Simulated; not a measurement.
# Ag2Sc2N4, r2SCAN with spin-orbit coupling: a self-consistent calculation at fixed positions

Program: an electronic-structure code (development build), plane waves with its own PAW datasets. The cell is a known structure type with other elements put in, at an estimated volume. It was generated, and needn't be a real material.

## Input

Lengths are in Å, energies in eV and positions fractional. Keys for the starting density, mixing and convergence are left out.

```yaml
crystal:
  lattice:
    - [3.300239, 0.0, 0.0]
    - [1.650068, 2.858183, 0.0]
    - [0.0, 0.0, 11.706092]
  atoms:
    - { symbol: Ag, position: [0.6666, 0.6667, 0.25] }
    - { symbol: Ag, position: [0.3333, 0.3333, 0.75] }
    - { symbol: Sc, position: [0.0, 0.0, 0.0] }
    - { symbol: Sc, position: [0.0, 0.0, 0.5] }
    - { symbol: "N", position: [0.6666, 0.6667, 0.08943] }
    - { symbol: "N", position: [0.3333, 0.3333, 0.58943] }
    - { symbol: "N", position: [0.6666, 0.6667, 0.41057] }
    - { symbol: "N", position: [0.3333, 0.3334, 0.91057] }
kpoints:
  mp_grid: { grid: [6, 6, 2], shift: [0.0, 0.0, 0.5] }
magnetization:
  noncollinear: true
  spin_orbit: true
scf:
  occupations: { method: fermi_dirac }
hamiltonian:
  pseudopotentials: { kind: paw_fr }
  xc: r2scan
basis:
  ecutwfc: 500
```

## Result

- Free energy: -21011.5107 eV per cell, -2626.4388 eV per atom (its zero depends on the PAW datasets)
- Energy extrapolated to zero smearing: -21011.3851 eV per cell
- Valence electrons: 80
- k-points at the start of the run: 36
- Spin: spinor wavefunctions, with every site's spin moment under 0.01 μB

Electrons near each atom are the smooth valence density's integral over a sphere (radii in Å: Ag 1.40, Sc 1.40, N 1.02). The spheres may overlap, only waves up to 11 Å⁻¹ are summed, and the values aren't ionic charges.

| Atom | Electrons |
|---|---|
| Ag 1 | 18.55 |
| Ag 2 | 18.55 |
| Sc 3 | 10.02 |
| Sc 4 | 10.02 |
| N 5 | 4.90 |
| N 6 | 4.91 |
| N 7 | 4.91 |
| N 8 | 4.90 |

Long-wave Fourier components of the smooth valence density, as its integral over the cell times exp(-iG·r), in electrons:

| h k l | d, Å | Re | Im |
|---|---|---|---|
| 0 0 2 | 5.853 | -7.22 | 0.00 |
| 0 0 4 | 2.926 | 28.7 | 0.00 |
| 0 1 0 | 2.858 | -6.64 | 0.00 |
| 1 0 0 | 2.858 | -6.65 | -0.01 |
| 1 1 0 | 2.858 | -6.64 | 0.00 |
| 0 1 1 | 2.777 | 26.3 | 0.00 |
| 0 1 -1 | 2.777 | -26.3 | 0.00 |
| 1 0 1 | 2.777 | 26.3 | 0.01 |
| 1 0 -1 | 2.777 | -26.3 | -0.01 |
| 1 1 1 | 2.776 | -26.3 | -0.01 |
| 1 1 -1 | 2.776 | 26.3 | 0.01 |
| 0 1 2 | 2.568 | 19.4 | 0.00 |
| 0 1 -2 | 2.568 | 19.4 | 0.00 |
| 1 0 2 | 2.568 | 19.4 | 0.00 |

A later search on this cell and these settings reached a state 17 meV per atom lower, so the state above isn't the ground state.
